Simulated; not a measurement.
# N2Nb2Cr2, PBE0: a self-consistent calculation at fixed positions

Program: an electronic-structure code (development build), plane waves with its own PAW datasets. The cell matches entry 1528599 of the Crystallography Open Database, at 0.974 times its volume per atom.

## Input

Lengths are in Å, energies in eV and positions fractional. Keys for the starting density, mixing and convergence are left out.

```yaml
crystal:
  lattice:
    - [3.01042, 0.0, 0.0]
    - [0.0, 3.01042, 0.0]
    - [0.0, 0.0, 7.326312]
  atoms:
    - { symbol: "N", position: [0.0, 0.5, 0.35] }
    - { symbol: "N", position: [0.5, 0.0, 0.65] }
    - { symbol: Nb, position: [0.0, 0.5, 0.669] }
    - { symbol: Nb, position: [0.5, 0.0, 0.331] }
    - { symbol: Cr, position: [0.0, 0.5, 0.088] }
    - { symbol: Cr, position: [0.5, 0.0, 0.912] }
kpoints:
  mp_grid: { grid: [4, 4, 2], shift: [0, 0, 0] }
magnetization:
  spin_polarized: false
scf:
  occupations: { method: fermi_dirac }
hamiltonian:
  pseudopotentials: { kind: paw }
  xc: pbe0
basis:
  ecutwfc: 420
```

## Result

The hybrid ran on the mesh above. Its free energy and density were then corrected to a 6×6×3 mesh, by adding the change that a PBE run showed between the two meshes.

- Free energy: -16632.1934 eV per cell, -2772.0322 eV per atom (its zero depends on the PAW datasets)
- Valence electrons: 64
- k-points at the start of the run: 12
- Spin: not polarised

Electrons near each atom are the smooth valence density's integral over a sphere (radii in Å: N 1.02, Nb 1.40, Cr 1.40). The spheres may overlap, only waves up to 11 Å⁻¹ are summed, and the values aren't ionic charges.

| Atom | Electrons |
|---|---|
| N 1 | 5.22 |
| N 2 | 5.22 |
| Nb 3 | 11.76 |
| Nb 4 | 11.76 |
| Cr 5 | 14.04 |
| Cr 6 | 14.04 |

Long-wave Fourier components of the smooth valence density, as its integral over the cell times exp(-iG·r), in electrons:

| h k l | d, Å | Re | Im |
|---|---|---|---|
| 0 0 1 | 7.326 | 5.52 | 0.00 |
| 0 0 2 | 3.663 | -1.49 | 0.00 |
| 0 1 1 | 2.784 | 0.00 | 3.65 |
| 0 1 -1 | 2.784 | 0.00 | -3.65 |
| 1 0 1 | 2.784 | 0.00 | -3.65 |
| 1 0 -1 | 2.784 | 0.00 | 3.65 |
| 0 0 3 | 2.442 | 14.1 | 0.00 |
| 0 1 2 | 2.326 | 0.00 | 16.7 |
| 0 1 -2 | 2.326 | 0.00 | -16.7 |
| 1 0 2 | 2.326 | 0.00 | -16.7 |
| 1 0 -2 | 2.326 | 0.00 | 16.7 |
| 1 1 0 | 2.129 | -26.8 | 0.00 |
| 1 -1 0 | 2.129 | -26.8 | 0.00 |
| 1 1 1 | 2.044 | -5.01 | 0.00 |

This state isn't known to be the ground state.
